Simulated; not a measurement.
# Zn2Si2La2, a composed functional: a self-consistent calculation at fixed positions

Program: an electronic-structure code (development build), plane waves with its own PAW datasets. The cell is a known structure type with other elements put in, at an estimated volume. It was generated, and needn't be a real material.

## Input

Lengths are in Å, energies in eV and positions fractional. Keys for the starting density, mixing and convergence are left out.

```yaml
crystal:
  lattice:
    - [2.163482, 3.747259, 0.0]
    - [-2.163482, 3.747259, 0.0]
    - [0.0, 0.0, 8.665996]
  atoms:
    - { symbol: Zn, position: [0.3333, 0.3334, 0.25] }
    - { symbol: Zn, position: [0.6666, 0.6667, 0.75] }
    - { symbol: Si, position: [0.3333, 0.3334, 0.75] }
    - { symbol: Si, position: [0.6666, 0.6667, 0.25] }
    - { symbol: La, position: [0.0, 0.0, 0.0] }
    - { symbol: La, position: [0.0, 0.0, 0.5] }
kpoints:
  mp_grid: { grid: [5, 5, 2], shift: [0.0, 0.0, 0.0] }
magnetization:
  spin_polarized: false
scf:
  occupations: { method: fermi_dirac, width: 0.0144 }
  lower_state_search: "off"
hamiltonian:
  pseudopotentials: { kind: paw }
  xc:
    exchange: { pbe: { weight: 1.0, kappa: 1.219, mu: 0.1815 } }
    correlation: pbesol
basis:
  ecutwfc: 420
```

## Result

- Free energy: -20344.9553 eV per cell, -3390.8259 eV per atom (its zero depends on the PAW datasets)
- Energy extrapolated to zero smearing: -20344.9539 eV per cell
- Valence electrons: 54
- k-points at the start of the run: 18
- Spin: not polarised

Electrons near each atom are the smooth valence density's integral over a sphere (radii in Å: Zn 1.40, Si 1.40, La 1.40). The spheres may overlap, only waves up to 11 Å⁻¹ are summed, and the values aren't ionic charges.

| Atom | Electrons |
|---|---|
| Zn 1 | 11.41 |
| Zn 2 | 11.41 |
| Si 3 | 3.33 |
| Si 4 | 3.33 |
| La 5 | 8.15 |
| La 6 | 8.15 |

Long-wave Fourier components of the smooth valence density, as the integral over the cell of the density times exp(-iG·r), in electrons:

| h k l | d, Å | Re | Im |
|---|---|---|---|
| 0 0 2 | 4.333 | -11.4 | 0.00 |
| 0 1 0 | 3.747 | -0.29 | 0.00 |
| 1 0 0 | 3.747 | -0.29 | 0.00 |
| 1 1 0 | 3.747 | -0.29 | 0.00 |
| 0 1 1 | 3.439 | -13.0 | 0.00 |
| 0 1 -1 | 3.439 | 13.0 | 0.00 |
| 1 0 1 | 3.439 | -13.0 | 0.00 |
| 1 0 -1 | 3.439 | 13.0 | 0.00 |
| 1 1 1 | 3.439 | 13.0 | 0.00 |
| 1 1 -1 | 3.439 | -13.0 | 0.00 |
| 0 1 2 | 2.834 | 16.2 | 0.00 |
| 0 1 -2 | 2.834 | 16.2 | 0.00 |
| 1 0 2 | 2.834 | 16.2 | 0.00 |
| 1 0 -2 | 2.834 | 16.2 | 0.00 |

This state isn't known to be the ground state.
